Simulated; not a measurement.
# Tb2, PBE: a self-consistent calculation at fixed positions

Program: an electronic-structure code (development build), plane waves with its own PAW datasets. The cell is a known structure type with other elements put in, then strained and with its atoms displaced. It was generated, and needn't be a real material.

## Input

Lengths are in Å, energies in eV and positions fractional. Keys for the starting density, mixing and convergence are left out.

```yaml
crystal:
  lattice:
    - [1.738942, 3.17497, -0.088609]
    - [-1.889623, 3.261966, -0.090066]
    - [0.002294, -0.162437, 5.606639]
  atoms:
    - { symbol: Tb, position: [0.359863, 0.361755, 0.272229] }
    - { symbol: Tb, position: [0.663577, 0.648957, 0.727411] }
kpoints:
  mp_grid: { grid: [6, 6, 3], shift: [0.0, 0.5, 0.5] }
magnetization:
  spin_polarized: false
scf:
  occupations: { method: cold, width: 0.0115 }
  lower_state_search: "off"
hamiltonian:
  pseudopotentials: { kind: paw }
  xc: pbe
basis:
  ecutwfc: 420
```

## Result

- Free energy: -19876.4169 eV per cell, -9938.2084 eV per atom (its zero depends on the PAW datasets)
- Energy extrapolated to zero smearing: -19876.4167 eV per cell
- Valence electrons: 38
- k-points at the start of the run: 54
- Spin: not polarised

Electrons near each atom are the smooth valence density's integral over a sphere (radii in Å: Tb 1.40). The spheres may overlap, only waves up to 11 Å⁻¹ are summed, and the values aren't ionic charges.

| Atom | Electrons |
|---|---|
| Tb 1 | 16.91 |
| Tb 2 | 16.91 |

Long-wave Fourier components of the smooth valence density, as its integral over the cell times exp(-iG·r), in electrons:

| h k l | d, Å | Re | Im |
|---|---|---|---|
| 0 0 1 | 5.600 | -4.55 | -0.01 |
| 0 1 0 | 3.223 | -15.1 | 0.51 |
| 1 1 0 | 3.212 | -6.79 | 0.73 |
| 1 0 0 | 3.095 | -13.7 | 1.01 |
| 1 1 -1 | 2.857 | -20.3 | 2.21 |
| 0 1 -1 | 2.827 | 19.2 | -0.67 |
| 0 0 2 | 2.800 | -21.1 | -0.05 |
| 0 1 1 | 2.761 | -15.0 | 0.49 |
| 1 0 -1 | 2.742 | 19.2 | -1.44 |
| 1 1 1 | 2.720 | 21.1 | -2.25 |
| 1 0 1 | 2.677 | -15.4 | 1.12 |
| 1 1 -2 | 2.172 | 9.25 | -1.02 |
| 0 1 -2 | 2.143 | 6.46 | -0.23 |
| 1 0 -2 | 2.106 | 5.49 | -0.42 |

A later search on this cell and these settings reached a state 2.6 meV per atom lower, so the state above isn't the ground state.
